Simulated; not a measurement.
# Tb2In2Ag4, r2SCAN +U: a self-consistent calculation at fixed positions

Program: an electronic-structure code (development build), plane waves with its own PAW datasets. The cell is a known structure type with other elements put in, at an estimated volume. It was generated, and needn't be a real material.

## Input

Lengths are in Å, energies in eV and positions fractional. Keys for the starting density, mixing and convergence are left out.

```yaml
crystal:
  lattice:
    - [3.47679745, 6.95359491, 3.47679745]
    - [3.47679745, 0.0, 3.47679745]
    - [-3.47679745, 0.0, 3.47679745]
  atoms:
    - { symbol: Tb, position: [0.0, 0.5, 0.5], spin: 6.0 }
    - { symbol: Tb, position: [0.5, 0.5, 0.0], spin: -6.0 }
    - { symbol: In, position: [0.0, 0.0, 0.0] }
    - { symbol: In, position: [0.5, 0.0, 0.5] }
    - { symbol: Ag, position: [0.25, 0.25, 0.0] }
    - { symbol: Ag, position: [0.75, 0.25, 0.5] }
    - { symbol: Ag, position: [0.25, 0.75, 0.5] }
    - { symbol: Ag, position: [0.75, 0.75, 0.0] }
kpoints:
  mp_grid: { grid: [3, 5, 4], shift: [0.5, 0.5, 0.0] }
magnetization:
  spin_polarized: true
scf:
  occupations: { method: gaussian, width: 0.1423 }
hamiltonian:
  pseudopotentials: { kind: paw }
  xc: r2scan
  hubbard:
    projectors: all-electron-ortho-atomic
    sites: [{ species: Tb, l: f, u_eff: 2.08 }]
basis:
  ecutwfc: 500
```

## Result

- Free energy: -61556.1346 eV per cell, -7694.5168 eV per atom (its zero depends on the PAW datasets)
- Energy extrapolated to zero smearing: -61556.1153 eV per cell
- Valence electrons: 140
- k-points at the start of the run: 24
- Spin: collinear
- Total spin moment of the cell: about 0.0 μB

Electrons near each atom are the smooth valence density's integral over a sphere (radii in Å: Tb 1.40, In 1.40, Ag 1.40). The spheres may overlap, only waves up to 11 Å⁻¹ are summed, and the values aren't ionic charges. The spin moments are the program's own, from other spheres that don't overlap.

| Atom | Electrons | Spin moment, μB |
|---|---|---|
| Tb 1 | 16.70 | 6.12 |
| Tb 2 | 16.70 | -6.12 |
| In 3 | 11.49 | -0.01 |
| In 4 | 11.49 | 0.01 |
| Ag 5 | 18.15 | 0.00 |
| Ag 6 | 18.15 | 0.00 |
| Ag 7 | 18.15 | 0.00 |
| Ag 8 | 18.15 | 0.00 |

Long-wave Fourier components of the smooth valence density, as its integral over the cell times exp(-iG·r), in electrons:

| h k l | d, Å | Re | Im |
|---|---|---|---|
| 0 1 0 | 4.015 | -8.90 | 0.00 |
| 1 0 1 | 4.015 | -8.89 | 0.00 |
| 1 0 -1 | 4.015 | -8.89 | 0.00 |
| 2 1 0 | 4.015 | -8.91 | 0.00 |
| 2 0 0 | 3.477 | -13.2 | 0.00 |
| 1 1 1 | 3.477 | -13.2 | 0.00 |
| 1 1 -1 | 3.477 | -13.2 | 0.00 |
| 1 -1 1 | 2.458 | 74.0 | 0.00 |
| 1 -1 -1 | 2.458 | 74.0 | 0.00 |
| 3 1 1 | 2.458 | 74.0 | 0.00 |
| 3 1 -1 | 2.458 | 74.0 | 0.00 |
| 0 0 2 | 2.458 | 74.0 | 0.00 |
| 2 2 0 | 2.458 | 74.0 | 0.00 |
| 2 -1 0 | 2.097 | -6.06 | 0.00 |

This state isn't known to be the ground state. An open f shell has many self-consistent states, and a run often ends in a higher one.
